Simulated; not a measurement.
# Ce2Hf4, HSE06: a self-consistent calculation at fixed positions

Program: an electronic-structure code (development build), plane waves with its own PAW datasets. The cell is a known structure type with other elements put in, at an estimated volume. It was generated, and needn't be a real material.

## Input

Lengths are in Å, energies in eV and positions fractional. Keys for the starting density, mixing and convergence are left out.

```yaml
crystal:
  lattice:
    - [0.0, 4.236665, 4.236665]
    - [4.236665, 0.0, 4.236665]
    - [4.236665, 4.236665, 0.0]
  atoms:
    - { symbol: Ce, position: [0.0, 0.0, 0.0] }
    - { symbol: Ce, position: [0.25, 0.25, 0.25] }
    - { symbol: Hf, position: [0.625, 0.625, 0.625] }
    - { symbol: Hf, position: [0.125, 0.625, 0.625] }
    - { symbol: Hf, position: [0.625, 0.625, 0.125] }
    - { symbol: Hf, position: [0.625, 0.125, 0.625] }
kpoints:
  mp_grid: { grid: [2, 2, 2], shift: [0, 0, 0] }
magnetization:
  spin_polarized: false
scf:
  occupations: { method: fermi_dirac }
hamiltonian:
  pseudopotentials: { kind: paw }
  xc: hse06
basis:
  ecutwfc: 420
```

## Result

The hybrid ran on the mesh above. Its free energy and density were then corrected to a 4×4×4 mesh, by adding the change that a PBE run showed between the two meshes.

- Free energy: -76040.3575 eV per cell, -12673.3929 eV per atom (its zero depends on the PAW datasets)
- Valence electrons: 128
- k-points at the start of the run: 3
- Spin: not polarised

Electrons near each atom are the smooth valence density's integral over a sphere (radii in Å: Ce 1.40, Hf 1.40). The spheres may overlap, only waves up to 11 Å⁻¹ are summed, and the values aren't ionic charges.

| Atom | Electrons |
|---|---|
| Ce 1 | 9.28 |
| Ce 2 | 9.28 |
| Hf 3 | 24.04 |
| Hf 4 | 24.04 |
| Hf 5 | 24.04 |
| Hf 6 | 24.04 |

Long-wave Fourier components of the smooth valence density, as its integral over the cell times exp(-iG·r), in electrons:

| h k l | d, Å | Re | Im |
|---|---|---|---|
| 0 0 1 | 4.892 | -22.9 | 22.9 |
| 0 1 0 | 4.892 | -22.9 | 22.9 |
| 1 0 0 | 4.892 | -22.9 | 22.9 |
| 1 1 1 | 4.892 | -22.9 | -22.9 |
| 1 2 1 | 2.996 | 8.95 | 0.00 |
| 2 1 1 | 2.996 | 8.95 | 0.00 |
| 0 1 -1 | 2.996 | 8.95 | 0.00 |
| 1 0 -1 | 2.996 | 8.95 | 0.00 |
| 1 1 2 | 2.996 | 8.95 | 0.00 |
| 1 -1 0 | 2.996 | 8.95 | 0.00 |
| 0 1 2 | 2.555 | 24.8 | 24.8 |
| 0 2 1 | 2.555 | 24.8 | 24.8 |
| 1 0 2 | 2.555 | 24.8 | 24.8 |
| 1 1 -1 | 2.555 | 24.8 | -24.8 |

This state isn't known to be the ground state.
